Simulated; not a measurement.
# In4N4, revPBE: a self-consistent calculation at fixed positions

Program: an electronic-structure code (development build), plane waves with its own PAW datasets. The cell is strained, with displaced atoms. It was generated, and needn't be a real material.

## Input

Lengths are in Å, energies in eV and positions fractional. Keys for the starting density, mixing and convergence are left out.

```yaml
crystal:
  lattice:
    - [5.44152, 3.113702, -0.012371]
    - [-1.84424, 3.166357, -0.033123]
    - [0.01672, -0.051978, 5.814923]
  atoms:
    - { symbol: In, position: [0.169188, 0.494175, 0.020995] }
    - { symbol: In, position: [0.654189, 0.995565, 0.038611] }
    - { symbol: In, position: [0.344091, 0.028975, 0.454451] }
    - { symbol: In, position: [0.834996, 0.478668, 0.493557] }
    - { symbol: "N", position: [0.194802, 0.558017, 0.395298] }
    - { symbol: "N", position: [0.661111, 0.990834, 0.365158] }
    - { symbol: "N", position: [0.311791, 0.011373, 0.868945] }
    - { symbol: "N", position: [0.826988, 0.541778, 0.86057] }
kpoints:
  mp_grid: { grid: [3, 5, 3], shift: [0.5, 0.0, 0.5] }
magnetization:
  spin_polarized: false
scf:
  occupations: { method: methfessel_paxton, width: 0.0171 }
  lower_state_search: "off"
hamiltonian:
  pseudopotentials: { kind: paw }
  xc: revpbe
basis:
  ecutwfc: 420
```

## Result

- Free energy: -23952.5937 eV per cell, -2994.0742 eV per atom (its zero depends on the PAW datasets)
- Energy extrapolated to zero smearing: -23952.5937 eV per cell
- Valence electrons: 72
- k-points at the start of the run: 23
- Spin: not polarised

Electrons near each atom are the smooth valence density's integral over a sphere (radii in Å: In 1.40, N 1.02). The spheres may overlap, only waves up to 11 Å⁻¹ are summed, and the values aren't ionic charges.

| Atom | Electrons |
|---|---|
| In 1 | 11.57 |
| In 2 | 11.77 |
| In 3 | 11.80 |
| In 4 | 11.50 |
| N 5 | 4.85 |
| N 6 | 4.97 |
| N 7 | 4.68 |
| N 8 | 4.69 |

Long-wave Fourier components of the smooth valence density, as the integral over the cell of the density times exp(-iG·r), in electrons:

| h k l | d, Å | Re | Im |
|---|---|---|---|
| 1 0 0 | 6.269 | -1.91 | -0.86 |
| 0 0 1 | 5.814 | -0.45 | -6.73 |
| 1 0 -1 | 4.272 | 1.01 | -3.87 |
| 1 0 1 | 4.254 | -0.74 | 2.42 |
| 0 1 0 | 3.664 | 0.33 | -0.41 |
| 1 -1 0 | 3.174 | -22.0 | -0.81 |
| 1 1 0 | 3.153 | -23.4 | 1.03 |
| 2 0 0 | 3.135 | -22.7 | 0.01 |
| 0 1 -1 | 3.126 | 0.73 | 4.93 |
| 0 1 1 | 3.075 | 0.69 | -1.76 |
| 0 0 2 | 2.907 | 26.6 | 12.7 |
| 1 -1 1 | 2.802 | 10.4 | 19.4 |
| 1 1 -1 | 2.792 | -9.78 | 13.3 |
| 1 -1 -1 | 2.770 | -6.76 | 12.1 |

This state isn't known to be the ground state.
